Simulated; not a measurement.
# Co2MnSi, PBE: a self-consistent calculation at fixed positions

Program: an electronic-structure code (development build), plane waves with its own PAW datasets. The cell is a known structure type with other elements put in, at an estimated volume. It was generated, and needn't be a real material.

## Input

Lengths are in Å, energies in eV and positions fractional. Keys for the starting density, mixing and convergence are left out.

```yaml
crystal:
  lattice:
    - [0.0, 2.879914, 2.879914]
    - [2.879914, 0.0, 2.879914]
    - [2.879914, 2.879914, 0.0]
  atoms:
    - { symbol: Co, position: [0.25, 0.25, 0.25] }
    - { symbol: Co, position: [0.75, 0.75, 0.75] }
    - { symbol: Mn, position: [0.0, 0.0, 0.0] }
    - { symbol: Si, position: [0.5, 0.5, 0.5] }
kpoints:
  mp_grid: { grid: [5, 5, 5], shift: [0.0, 0.0, 0.0] }
magnetization:
  spin_polarized: false
scf:
  occupations: { method: gaussian, width: 0.0174 }
  lower_state_search: "off"
hamiltonian:
  pseudopotentials: { kind: paw }
  xc: pbe
basis:
  ecutwfc: 420
```

## Result

- Free energy: -14786.8315 eV per cell, -3696.7079 eV per atom (its zero depends on the PAW datasets)
- Energy extrapolated to zero smearing: -14786.8298 eV per cell
- Valence electrons: 53
- k-points at the start of the run: 10
- Spin: not polarised

Electrons near each atom are the smooth valence density's integral over a sphere (radii in Å: Co 1.39, Mn 1.40, Si 1.40). The spheres may overlap, only waves up to 11 Å⁻¹ are summed, and the values aren't ionic charges.

| Atom | Electrons |
|---|---|
| Co 1 | 16.88 |
| Co 2 | 16.88 |
| Mn 3 | 14.69 |
| Si 4 | 3.53 |

Long-wave Fourier components of the smooth valence density, as its integral over the cell times exp(-iG·r), in electrons:

| h k l | d, Å | Re | Im |
|---|---|---|---|
| 0 0 1 | 3.325 | 9.68 | 0.00 |
| 0 1 0 | 3.325 | 9.68 | 0.00 |
| 1 0 0 | 3.325 | 9.68 | 0.00 |
| 1 1 1 | 3.325 | 9.68 | 0.00 |
| 0 1 1 | 2.880 | -13.6 | 0.00 |
| 1 0 1 | 2.880 | -13.6 | 0.00 |
| 1 1 0 | 2.880 | -13.6 | 0.00 |
| 0 1 -1 | 2.036 | 27.0 | 0.00 |
| 1 0 -1 | 2.036 | 27.0 | 0.00 |
| 1 1 2 | 2.036 | 27.0 | 0.00 |
| 1 2 1 | 2.036 | 27.0 | 0.00 |
| 1 -1 0 | 2.036 | 27.0 | 0.00 |
| 2 1 1 | 2.036 | 27.0 | 0.00 |
| 1 1 -1 | 1.737 | 6.50 | 0.00 |

This state isn't known to be the ground state.
